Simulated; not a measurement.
# Ga4Sr4Sn4, a composed functional: a self-consistent calculation at fixed positions

Program: an electronic-structure code (development build), plane waves with its own PAW datasets. The cell is strained, with displaced atoms. It was generated, and needn't be a real material.

## Input

Lengths are in Å, energies in eV and positions fractional. Keys for the starting density, mixing and convergence are left out.

```yaml
crystal:
  lattice:
    - [4.381465, 0.072496, 0.021871]
    - [-2.127949, 3.853267, 0.045508]
    - [0.089675, 0.267231, 18.141925]
  atoms:
    - { symbol: Ga, position: [0.317461, 0.672333, 0.163472] }
    - { symbol: Ga, position: [0.675513, 0.326876, 0.661401] }
    - { symbol: Ga, position: [0.346532, 0.661992, 0.34174] }
    - { symbol: Ga, position: [0.667927, 0.335598, 0.837654] }
    - { symbol: Sr, position: [0.995698, 0.977739, 0.99757] }
    - { symbol: Sr, position: [0.009873, 0.991959, 0.500589] }
    - { symbol: Sn, position: [0.364248, 0.681584, 0.619398] }
    - { symbol: Sn, position: [0.660892, 0.314829, 0.113653] }
    - { symbol: Sn, position: [0.33676, 0.657635, 0.883627] }
    - { symbol: Sn, position: [0.667058, 0.343529, 0.383425] }
    - { symbol: Sr, position: [0.005145, 0.019596, 0.248348] }
    - { symbol: Sr, position: [0.998922, 0.995343, 0.749716] }
kpoints:
  mp_grid: { grid: [5, 5, 1], shift: [0.0, 0.5, 0.5] }
magnetization:
  spin_polarized: false
scf:
  occupations: { method: fermi_dirac }
  lower_state_search: "off"
hamiltonian:
  pseudopotentials: { kind: paw }
  xc: { exchange: { rpw86: 0.15, pbe: 0.85 }, correlation: lda }
basis:
  ecutwfc: 420
```

## Result

- Free energy: -54018.3019 eV per cell, -4501.5252 eV per atom (its zero depends on the PAW datasets)
- Energy extrapolated to zero smearing: -54018.2619 eV per cell
- Valence electrons: 148
- k-points at the start of the run: 13
- Spin: not polarised

Electrons near each atom are the smooth valence density's integral over a sphere (radii in Å: Ga 1.40, Sr 1.40, Sn 1.40). The spheres may overlap, only waves up to 11 Å⁻¹ are summed, and the values aren't ionic charges.

| Atom | Electrons |
|---|---|
| Ga 1 | 12.17 |
| Ga 2 | 12.20 |
| Ga 3 | 12.19 |
| Ga 4 | 12.19 |
| Sr 5 | 8.07 |
| Sr 6 | 8.06 |
| Sn 7 | 12.51 |
| Sn 8 | 12.47 |
| Sn 9 | 12.50 |
| Sn 10 | 12.51 |
| Sr 11 | 8.20 |
| Sr 12 | 8.21 |

Long-wave Fourier components of the smooth valence density, as its integral over the cell times exp(-iG·r), in electrons:

| h k l | d, Å | Re | Im |
|---|---|---|---|
| 0 0 1 | 18.136 | 0.01 | 0.63 |
| 0 0 2 | 9.068 | -16.4 | 0.28 |
| 0 0 3 | 6.045 | 0.71 | -0.74 |
| 0 0 4 | 4.534 | -41.5 | 1.42 |
| 0 1 0 | 3.887 | -15.7 | 0.42 |
| 1 0 0 | 3.870 | -18.0 | 1.00 |
| 0 1 1 | 3.823 | 6.66 | -0.46 |
| 1 0 1 | 3.802 | -7.34 | -1.50 |
| 0 1 -1 | 3.778 | -6.13 | -0.61 |
| 1 0 -1 | 3.767 | 10.4 | -0.06 |
| 1 -1 0 | 3.764 | -16.3 | 0.29 |
| 1 -1 -1 | 3.690 | -8.59 | -1.24 |
| 1 -1 1 | 3.681 | 5.44 | -0.15 |
| 0 0 5 | 3.627 | 1.18 | -0.71 |

This state isn't known to be the ground state.
